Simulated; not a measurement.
# Cd2Ge2Li4S8, PBE: a self-consistent calculation at fixed positions

Program: an electronic-structure code (development build), plane waves with its own PAW datasets. The cell is a slab in vacuum. It was generated, and needn't be a real material.

## Input

Lengths are in Å, energies in eV and positions fractional. Keys for the starting density, mixing and convergence are left out.

```yaml
crystal:
  lattice:
    - [6.379126, 0.0, 0.0]
    - [-0.009015, 7.752171, 0.0]
    - [0.0, 0.0, 15.734068]
  atoms:
    - { symbol: Cd, position: [0.362406, 0.996107, 0.051556] }
    - { symbol: Cd, position: [0.899787, 0.501456, 0.179708] }
    - { symbol: Ge, position: [0.361908, 0.506379, 0.038959] }
    - { symbol: Ge, position: [0.882267, 0.003251, 0.186507] }
    - { symbol: Li, position: [0.876919, 0.752892, 0.4008] }
    - { symbol: Li, position: [0.373037, 0.745678, 0.266579] }
    - { symbol: Li, position: [0.874548, 0.248601, 0.409396] }
    - { symbol: Li, position: [0.378368, 0.252117, 0.260992] }
    - { symbol: S, position: [0.779269, 0.992461, 0.05764] }
    - { symbol: S, position: [0.259865, 0.496378, 0.173691] }
    - { symbol: S, position: [0.23436, 0.730883, 0.404068] }
    - { symbol: S, position: [0.741099, 0.772939, 0.260868] }
    - { symbol: S, position: [0.251357, 0.273676, 0.407606] }
    - { symbol: S, position: [0.745336, 0.235274, 0.258878] }
    - { symbol: S, position: [0.711757, 0.496661, 0.027461] }
    - { symbol: S, position: [0.2326, 0.007379, 0.203018] }
kpoints:
  mp_grid: { grid: [3, 3, 1], shift: [0.0, 0.0, 0.0] }
magnetization:
  spin_polarized: false
scf:
  occupations: { method: fermi_dirac }
  lower_state_search: "off"
hamiltonian:
  pseudopotentials: { kind: paw }
  xc: pbe
basis:
  ecutwfc: 420
```

## Result

- Free energy: -33139.1949 eV per cell, -2071.1997 eV per atom (its zero depends on the PAW datasets)
- Energy extrapolated to zero smearing: -33139.0627 eV per cell
- Valence electrons: 128
- k-points at the start of the run: 5
- Spin: not polarised

Electrons near each atom are the smooth valence density's integral over a sphere (radii in Å: Cd 1.40, Ge 1.40, Li 1.40, S 1.32). The spheres may overlap, only waves up to 11 Å⁻¹ are summed, and the values aren't ionic charges.

| Atom | Electrons |
|---|---|
| Cd 1 | 18.51 |
| Cd 2 | 18.78 |
| Ge 3 | 12.88 |
| Ge 4 | 13.29 |
| Li 5 | 2.67 |
| Li 6 | 2.92 |
| Li 7 | 2.48 |
| Li 8 | 2.98 |
| S 9 | 5.31 |
| S 10 | 5.48 |
| S 11 | 5.04 |
| S 12 | 5.34 |
| S 13 | 5.00 |
| S 14 | 5.35 |
| S 15 | 5.20 |
| S 16 | 5.35 |

Long-wave Fourier components of the smooth valence density, as the integral over the cell of the density times exp(-iG·r), in electrons:

| h k l | d, Å | Re | Im |
|---|---|---|---|
| 0 0 1 | 15.734 | 45.5 | -81.0 |
| 0 0 2 | 7.867 | -3.09 | -36.6 |
| 0 1 0 | 7.752 | -0.55 | 0.67 |
| 0 1 1 | 6.954 | 1.86 | 1.21 |
| 0 1 -1 | 6.954 | 1.68 | 0.47 |
| 1 0 0 | 6.379 | 3.94 | -4.71 |
| 1 0 1 | 5.912 | -5.30 | -17.2 |
| 1 0 -1 | 5.912 | -18.7 | 11.4 |
| 0 1 2 | 5.522 | 1.77 | -0.49 |
| 0 1 -2 | 5.522 | 2.09 | 2.16 |
| 0 0 3 | 5.245 | -5.22 | -16.3 |
| 1 0 2 | 4.955 | -21.3 | -28.4 |
| 1 0 -2 | 4.955 | -30.5 | -20.5 |
| 1 -1 0 | 4.929 | -6.02 | -3.11 |

This state isn't known to be the ground state.
